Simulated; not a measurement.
# Cu4O8H4, PBE +U: a self-consistent calculation at fixed positions

Program: an electronic-structure code (development build), plane waves with its own PAW datasets. The cell is a known structure type with other elements put in, at an estimated volume. It was generated, and needn't be a real material.

## Input

Lengths are in Å, energies in eV and positions fractional. Keys for the starting density, mixing and convergence are left out.

```yaml
crystal:
  lattice:
    - [4.97578325, 4.42337266, 0.0]
    - [4.97578325, -4.42337266, 0.0]
    - [0.0, 0.0, 3.02549654]
  atoms:
    - { symbol: Cu, position: [0.1192, 0.8808, 0.0], spin: 0.7 }
    - { symbol: Cu, position: [0.6192, 0.3808, 0.0], spin: 0.7 }
    - { symbol: Cu, position: [0.1308, 0.3692, 0.5], spin: 0.7 }
    - { symbol: Cu, position: [0.6308, 0.8692, 0.5], spin: 0.7 }
    - { symbol: O, position: [0.40105, 0.91945, 0.0] }
    - { symbol: O, position: [0.90105, 0.41945, 0.0] }
    - { symbol: O, position: [0.16945, 0.65105, 0.5] }
    - { symbol: O, position: [0.66945, 0.15105, 0.5] }
    - { symbol: O, position: [0.3066, 0.3141, 0.0] }
    - { symbol: O, position: [0.8066, 0.8141, 0.0] }
    - { symbol: O, position: [0.0641, 0.0566, 0.5] }
    - { symbol: O, position: [0.5641, 0.5566, 0.5] }
    - { symbol: H, position: [0.35685, 0.15245, 0.0] }
    - { symbol: H, position: [0.85685, 0.65245, 0.0] }
    - { symbol: H, position: [0.40245, 0.60685, 0.5] }
    - { symbol: H, position: [0.90245, 0.10685, 0.5] }
  symmetry: { detect: false, time_reversal: true }
kpoints:
  mp_grid: { grid: [3, 3, 6], shift: [0.0, 0.0, 0.0] }
magnetization:
  spin_polarized: true
scf:
  occupations: { method: fermi_dirac }
hamiltonian:
  pseudopotentials: { kind: paw }
  xc: pbe
  hubbard:
    projectors: all-electron-ortho-atomic
    sites: [{ species: Cu, l: d, u_eff: 1.8 }]
total_charge: -1
basis:
  ecutwfc: 420
```

## Result

- Free energy: -31081.8415 eV per cell, -1942.6151 eV per atom (its zero depends on the PAW datasets)
- Energy extrapolated to zero smearing: -31081.7223 eV per cell
- Valence electrons: 129
- k-points at the start of the run: 28
- Spin: collinear
- Total spin moment of the cell: about 0.0 μB

Electrons near each atom are the smooth valence density's integral over a sphere (radii in Å: Cu 1.40, O 0.95, H 0.66). The spheres may overlap, only waves up to 11 Å⁻¹ are summed, and the values aren't ionic charges. The spin moments are the program's own, from other spheres that don't overlap.

| Atom | Electrons | Spin moment, μB |
|---|---|---|
| Cu 1 | 19.17 | -0.47 |
| Cu 2 | 19.17 | -0.47 |
| Cu 3 | 19.17 | 0.47 |
| Cu 4 | 19.17 | 0.47 |
| O 5 | 5.58 | 0.08 |
| O 6 | 5.58 | 0.08 |
| O 7 | 5.58 | -0.08 |
| O 8 | 5.58 | -0.08 |
| O 9 | 5.80 | 0.04 |
| O 10 | 5.80 | 0.04 |
| O 11 | 5.80 | -0.04 |
| O 12 | 5.80 | -0.04 |
| H 13 | 0.84 | 0.00 |
| H 14 | 0.84 | 0.00 |
| H 15 | 0.84 | 0.00 |
| H 16 | 0.84 | 0.00 |

Long-wave Fourier components of the smooth valence density, as its integral over the cell times exp(-iG·r), in electrons:

| h k l | d, Å | Re | Im |
|---|---|---|---|
| 1 -1 0 | 4.423 | 5.58 | 0.00 |
| 0 2 0 | 3.306 | 2.40 | 57.3 |
| 2 0 0 | 3.306 | -2.40 | -57.3 |
| 1 1 1 | 2.585 | 33.5 | -3.29 |
| 1 1 -1 | 2.585 | 33.5 | -3.29 |
| 1 -1 1 | 2.497 | 0.00 | -55.2 |
| 1 -1 -1 | 2.497 | 0.00 | -55.2 |
| 2 2 0 | 2.488 | 45.3 | -3.70 |
| 0 2 1 | 2.232 | -1.08 | 21.8 |
| 0 2 -1 | 2.232 | -1.08 | 21.8 |
| 2 0 1 | 2.232 | -1.08 | 21.8 |
| 2 0 -1 | 2.232 | -1.08 | 21.8 |
| 2 -2 0 | 2.212 | -22.7 | 0.00 |
| 1 3 0 | 2.168 | 13.0 | -23.6 |

This state isn't known to be the ground state.
